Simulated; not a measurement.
# TmInNi4, PBE: a self-consistent calculation at fixed positions

Program: an electronic-structure code (development build), plane waves with its own PAW datasets. The cell matches entry 7222521 of the Crystallography Open Database, at 0.984 times its volume per atom.

## Input

Lengths are in Å, energies in eV and positions fractional. Keys for the starting density, mixing and convergence are left out.

```yaml
crystal:
  lattice:
    - [0.0, 3.478097, 3.478097]
    - [3.478097, 0.0, 3.478097]
    - [3.478097, 3.478097, 0.0]
  atoms:
    - { symbol: Tm, position: [0.75, 0.75, 0.75] }
    - { symbol: In, position: [0.0, 0.0, 0.0] }
    - { symbol: Ni, position: [0.37437, 0.37437, 0.37437] }
    - { symbol: Ni, position: [0.87689, 0.37437, 0.37437] }
    - { symbol: Ni, position: [0.37437, 0.37437, 0.87689] }
    - { symbol: Ni, position: [0.37437, 0.87689, 0.37437] }
kpoints:
  mp_grid: { grid: [5, 5, 5], shift: [0.0, 0.0, 0.0] }
magnetization:
  spin_polarized: false
scf:
  occupations: { method: fermi_dirac }
  lower_state_search: "off"
hamiltonian:
  pseudopotentials: { kind: paw }
  xc: pbe
basis:
  ecutwfc: 420
```

## Result

- Free energy: -41870.0609 eV per cell, -6978.3435 eV per atom (its zero depends on the PAW datasets)
- Energy extrapolated to zero smearing: -41869.7997 eV per cell
- Valence electrons: 108
- k-points at the start of the run: 10
- Spin: not polarised

Electrons near each atom are the smooth valence density's integral over a sphere (radii in Å: Tm 1.40, In 1.40, Ni 1.38). The spheres may overlap, only waves up to 11 Å⁻¹ are summed, and the values aren't ionic charges.

| Atom | Electrons |
|---|---|
| Tm 1 | 21.01 |
| In 2 | 11.47 |
| Ni 3 | 17.90 |
| Ni 4 | 17.90 |
| Ni 5 | 17.90 |
| Ni 6 | 17.90 |

Long-wave Fourier components of the smooth valence density, as its integral over the cell times exp(-iG·r), in electrons:

| h k l | d, Å | Re | Im |
|---|---|---|---|
| 0 1 0 | 4.016 | -12.0 | -3.66 |
| 1 0 0 | 4.016 | -12.0 | -3.66 |
| 0 0 1 | 4.016 | -12.0 | -3.66 |
| 1 1 1 | 4.016 | -12.0 | 3.66 |
| 0 1 1 | 3.478 | -9.01 | 0.00 |
| 1 0 1 | 3.478 | -9.01 | 0.00 |
| 1 1 0 | 3.478 | -9.01 | 0.00 |
| 1 -1 0 | 2.459 | 20.0 | 0.00 |
| 0 1 -1 | 2.459 | 20.0 | 0.00 |
| 1 0 -1 | 2.459 | 20.0 | 0.00 |
| 1 1 2 | 2.459 | 20.0 | 0.00 |
| 1 2 1 | 2.459 | 20.0 | 0.00 |
| 2 1 1 | 2.459 | 20.0 | 0.00 |
| 1 -1 1 | 2.097 | 20.5 | 27.4 |

This state isn't known to be the ground state.
